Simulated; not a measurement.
# HfOHCl, HSE06: a self-consistent calculation at fixed positions

Program: an electronic-structure code (development build), plane waves with its own PAW datasets. The system is an isolated atom, molecule or cluster in a periodic box.

## Input

Lengths are in Å, energies in eV and positions fractional. Keys for the starting density, mixing and convergence are left out.

```yaml
crystal:
  lattice:
    - [13.451, 0.0, 0.0]
    - [0.0, 13.451, 0.0]
    - [0.0, 0.0, 13.451]
  atoms:
    - { symbol: Hf, position: [0.5, 0.5, 0.5] }
    - { symbol: O, position: [0.5, 0.5, 0.667989562] }
    - { symbol: H, position: [0.5, 0.565422645, 0.698470567] }
    - { symbol: Cl, position: [0.5, 0.5, 0.287020838] }
kpoints:
  mp_grid: { grid: [1, 1, 1], shift: [0, 0, 0] }
magnetization:
  spin_polarized: false
scf:
  occupations: { method: fermi_dirac }
hamiltonian:
  pseudopotentials: { kind: paw }
  xc: hse06
basis:
  ecutwfc: 420
```

## Result

- Free energy: -17382.7586 eV per cell, -4345.6897 eV per atom (its zero depends on the PAW datasets)
- Valence electrons: 40
- k-points at the start of the run: 1
- Spin: not polarised

Electrons near each atom are the smooth valence density's integral over a sphere (radii in Å: Hf 1.40, O 0.95, H 0.66, Cl 1.28). The spheres may overlap, only waves up to 11 Å⁻¹ are summed, and the values aren't ionic charges.

| Atom | Electrons |
|---|---|
| Hf 1 | 23.33 |
| O 2 | 5.76 |
| H 3 | 1.04 |
| Cl 4 | 6.11 |

Long-wave Fourier components of the smooth valence density, as its integral over the cell times exp(-iG·r), in electrons:

| h k l | d, Å | Re | Im |
|---|---|---|---|
| 0 0 1 | 13.451 | -29.8 | -0.67 |
| 0 1 0 | 13.451 | -38.9 | 0.30 |
| 1 0 0 | 13.451 | -38.9 | 0.00 |
| 0 1 1 | 9.511 | 28.8 | 0.45 |
| 0 1 -1 | 9.511 | 29.3 | -0.69 |
| 1 0 1 | 9.511 | 29.0 | 0.53 |
| 1 0 -1 | 9.511 | 29.0 | -0.53 |
| 1 1 0 | 9.511 | 37.9 | -0.29 |
| 1 -1 0 | 9.511 | 37.9 | 0.29 |
| 1 1 1 | 7.766 | -28.1 | -0.32 |
| 1 1 -1 | 7.766 | -28.6 | 0.56 |
| 1 -1 1 | 7.766 | -28.6 | -0.56 |
| 1 -1 -1 | 7.766 | -28.1 | 0.32 |
| 0 0 2 | 6.726 | 13.7 | -2.71 |

This state isn't known to be the ground state.
